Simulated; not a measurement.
# Sn2H8Cd, RPBE: a self-consistent calculation at fixed positions

Program: an electronic-structure code (development build), plane waves with its own PAW datasets. The cell is a crystal's, with a point defect. It was generated, and needn't be a real material.

## Input

Lengths are in Å, energies in eV and positions fractional. Keys for the starting density, mixing and convergence are left out.

```yaml
crystal:
  lattice:
    - [-6.3e-05, 5.013361, -1.7e-05]
    - [4.891875, -2.506742, 3.1e-05]
    - [-0.168957, 2.506712, -8.420152]
  atoms:
    - { symbol: Sn, position: [0.977834, 0.754961, 0.754177] }
    - { symbol: Sn, position: [0.068421, 0.250523, 0.245511] }
    - { symbol: H, position: [0.978938, 0.414302, 0.793399] }
    - { symbol: H, position: [0.339721, 0.079588, 0.69028] }
    - { symbol: H, position: [0.061765, 0.577314, 0.206753] }
    - { symbol: H, position: [0.687506, 0.01694, 0.291487] }
    - { symbol: H, position: [0.703165, 0.615218, 0.581329] }
    - { symbol: H, position: [0.716357, 0.877147, 0.943648] }
    - { symbol: H, position: [0.224243, 0.32493, 0.440268] }
    - { symbol: H, position: [0.322465, 0.142805, 0.075993] }
    - { symbol: Cd, position: [0.709711, 0.653235, 0.311397] }
kpoints:
  mp_grid: { grid: [4, 4, 2], shift: [0.0, 0.5, 0.5] }
magnetization:
  spin_polarized: false
scf:
  occupations: { method: fermi_dirac }
  lower_state_search: "off"
hamiltonian:
  pseudopotentials: { kind: paw }
  xc: rpbe
total_charge: 1
basis:
  ecutwfc: 420
```

## Result

- Free energy: -20452.6373 eV per cell, -1859.3307 eV per atom (its zero depends on the PAW datasets)
- Energy extrapolated to zero smearing: -20452.6133 eV per cell
- Valence electrons: 55
- k-points at the start of the run: 16
- Spin: not polarised

Electrons near each atom are the smooth valence density's integral over a sphere (radii in Å: Sn 1.40, H 0.66, Cd 1.40). The spheres may overlap, only waves up to 11 Å⁻¹ are summed, and the values aren't ionic charges.

| Atom | Electrons |
|---|---|
| Sn 1 | 12.01 |
| Sn 2 | 12.29 |
| H 3 | 0.55 |
| H 4 | 0.57 |
| H 5 | 0.62 |
| H 6 | 0.66 |
| H 7 | 0.55 |
| H 8 | 0.55 |
| H 9 | 0.56 |
| H 10 | 0.57 |
| Cd 11 | 18.60 |

Long-wave Fourier components of the smooth valence density, as its integral over the cell times exp(-iG·r), in electrons:

| h k l | d, Å | Re | Im |
|---|---|---|---|
| 0 0 1 | 8.420 | -6.39 | -17.2 |
| 0 1 0 | 4.891 | -9.08 | 13.0 |
| 1 -1 1 | 4.323 | 8.89 | -13.8 |
| 1 0 0 | 4.322 | 15.8 | 12.7 |
| 1 -1 0 | 4.303 | 21.3 | -6.21 |
| 1 0 1 | 4.303 | 10.6 | -1.39 |
| 0 1 -1 | 4.266 | 12.7 | -13.2 |
| 0 0 2 | 4.210 | -32.4 | 10.6 |
| 0 1 1 | 4.193 | -3.69 | 3.90 |
| 1 -1 2 | 3.508 | -10.5 | 13.6 |
| 1 0 -1 | 3.508 | -5.71 | -9.24 |
| 1 -1 -1 | 3.477 | -18.9 | 16.6 |
| 1 0 2 | 3.477 | -26.7 | -9.49 |
| 0 1 -2 | 3.223 | 14.4 | -2.54 |

This state isn't known to be the ground state.
